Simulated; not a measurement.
# Fe2LiAu, PBE: a self-consistent calculation at fixed positions

Program: an electronic-structure code (development build), plane waves with its own PAW datasets. The cell is a known structure type with other elements put in, then strained and with its atoms displaced. It was generated, and needn't be a real material.

## Input

Lengths are in Å, energies in eV and positions fractional. Keys for the starting density, mixing and convergence are left out.

```yaml
crystal:
  lattice:
    - [0.006437, 2.976747, 2.843447]
    - [2.93809, -0.001911, 2.851795]
    - [2.930615, 2.97762, 0.005564]
  atoms:
    - { symbol: Fe, position: [0.218192, 0.251649, 0.239206], spin: 4.0 }
    - { symbol: Fe, position: [0.786542, 0.761425, 0.676742], spin: 4.0 }
    - { symbol: Li, position: [0.990209, 0.020274, 0.010693] }
    - { symbol: Au, position: [0.493845, 0.51697, 0.52912] }
kpoints:
  mp_grid: { grid: [5, 5, 5], shift: [0.5, 0.5, 0.0] }
magnetization:
  spin_polarized: true
scf:
  occupations: { method: fermi_dirac }
hamiltonian:
  pseudopotentials: { kind: paw }
  xc: pbe
basis:
  ecutwfc: 420
```

## Result

- Free energy: -22313.1983 eV per cell, -5578.2996 eV per atom (its zero depends on the PAW datasets)
- Energy extrapolated to zero smearing: -22313.1410 eV per cell
- Valence electrons: 54
- k-points at the start of the run: 63
- Spin: collinear
- Total spin moment of the cell: about 5.3 μB

Electrons near each atom are the smooth valence density's integral over a sphere (radii in Å: Fe 1.40, Li 1.40, Au 1.40). The spheres may overlap, only waves up to 11 Å⁻¹ are summed, and the values aren't ionic charges. The spin moments are the program's own, from other spheres that don't overlap.

| Atom | Electrons | Spin moment, μB |
|---|---|---|
| Fe 1 | 15.83 | 2.59 |
| Fe 2 | 15.89 | 2.53 |
| Li 3 | 3.46 | -0.02 |
| Au 4 | 18.35 | 0.22 |

Long-wave Fourier components of the smooth valence density, as its integral over the cell times exp(-iG·r), in electrons:

| h k l | d, Å | Re | Im |
|---|---|---|---|
| 0 1 0 | 3.375 | -9.96 | 1.08 |
| 1 1 1 | 3.372 | -11.6 | 2.67 |
| 0 0 1 | 3.363 | -15.2 | 0.95 |
| 1 0 0 | 3.361 | -5.52 | -0.45 |
| 1 0 1 | 2.978 | -8.68 | -7.32 |
| 0 1 1 | 2.931 | -8.88 | -8.58 |
| 1 1 0 | 2.845 | -8.50 | 0.33 |
| 1 -1 0 | 2.089 | 26.1 | 1.82 |
| 1 1 2 | 2.089 | 23.7 | 4.43 |
| 0 1 -1 | 2.058 | 24.8 | -4.58 |
| 2 1 1 | 2.056 | 24.9 | 1.54 |
| 1 2 1 | 2.046 | 25.1 | -0.08 |
| 1 0 -1 | 2.037 | 23.5 | -2.52 |
| 1 -1 1 | 1.787 | -4.43 | 0.36 |

This state isn't known to be the ground state.
